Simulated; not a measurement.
# Ge6CuEr2, r2SCAN +U: a self-consistent calculation at fixed positions

Program: an electronic-structure code (development build), plane waves with its own PAW datasets. The cell is a known structure type with other elements put in, at an estimated volume. It was generated, and needn't be a real material.

## Input

Lengths are in Å, energies in eV and positions fractional. Keys for the starting density, mixing and convergence are left out.

```yaml
crystal:
  lattice:
    - [-3.97618712, 0.0, 0.0]
    - [0.0, -4.11238198, 0.0]
    - [0.0, 2.05619149, 10.50768758]
  atoms:
    - { symbol: Ge, position: [0.5, 0.126, 0.252] }
    - { symbol: Ge, position: [0.5, 0.554, 0.108] }
    - { symbol: Cu, position: [0.5, 0.233, 0.466], spin: 1.0 }
    - { symbol: Ge, position: [0.0, 0.28, 0.56] }
    - { symbol: Ge, position: [0.5, 0.897, 0.794] }
    - { symbol: Er, position: [0.0, 0.0, 0.0], spin: -3.0 }
    - { symbol: Ge, position: [0.0, 0.392, 0.784] }
    - { symbol: Er, position: [0.0, 0.667, 0.334], spin: 3.0 }
    - { symbol: Ge, position: [0.5, 0.782, 0.564] }
kpoints:
  mp_grid: { grid: [5, 5, 2], shift: [0.5, 0.5, 0.5] }
magnetization:
  spin_polarized: true
scf:
  occupations: { method: fermi_dirac }
hamiltonian:
  pseudopotentials: { kind: paw }
  xc: r2scan
  hubbard:
    projectors: all-electron-ortho-atomic
    sites:
      - { species: Cu, l: d, u_eff: 3.16 }
      - { species: Er, l: f, u_eff: 2.52 }
basis:
  ecutwfc: 500
```

## Result

- Free energy: -56650.1464 eV per cell, -6294.4607 eV per atom (its zero depends on the PAW datasets)
- Energy extrapolated to zero smearing: -56650.1047 eV per cell
- Valence electrons: 147
- k-points at the start of the run: 25 (the crystal's symmetry wasn't imposed)
- Spin: collinear
- Total spin moment of the cell: about 0.0 μB

Electrons near each atom are the smooth valence density's integral over a sphere (radii in Å: Ge 1.40, Cu 1.40, Er 1.40). The spheres may overlap, only waves up to 11 Å⁻¹ are summed, and the values aren't ionic charges. The spin moments are the program's own, from other spheres that don't overlap.

| Atom | Electrons | Spin moment, μB |
|---|---|---|
| Ge 1 | 13.23 | 0.00 |
| Ge 2 | 13.03 | 0.00 |
| Cu 3 | 19.39 | 0.00 |
| Ge 4 | 13.30 | 0.00 |
| Ge 5 | 12.90 | 0.01 |
| Er 6 | 19.80 | -3.02 |
| Ge 7 | 12.88 | 0.00 |
| Er 8 | 19.85 | 3.02 |
| Ge 9 | 13.13 | -0.01 |

Long-wave Fourier components of the smooth valence density, as its integral over the cell times exp(-iG·r), in electrons:

| h k l | d, Å | Re | Im |
|---|---|---|---|
| 0 0 1 | 10.508 | -15.7 | -7.65 |
| 0 0 2 | 5.254 | 11.4 | 6.19 |
| 0 1 -1 | 4.036 | 7.81 | 6.10 |
| 0 1 0 | 4.036 | 7.80 | -6.10 |
| 1 0 0 | 3.976 | -4.88 | 0.00 |
| 1 0 1 | 3.719 | 14.5 | 6.83 |
| 1 0 -1 | 3.719 | 14.5 | -6.83 |
| 0 1 -2 | 3.546 | 14.0 | -17.0 |
| 0 1 1 | 3.546 | 14.0 | 17.0 |
| 0 0 3 | 3.503 | -7.62 | -4.51 |
| 1 0 2 | 3.171 | 1.47 | 15.4 |
| 1 0 -2 | 3.171 | 1.46 | -15.4 |
| 0 1 -3 | 2.939 | 8.93 | 7.05 |
| 0 1 2 | 2.939 | 8.93 | -7.05 |

This state isn't known to be the ground state. An open f shell has many self-consistent states, and a run often ends in a higher one.
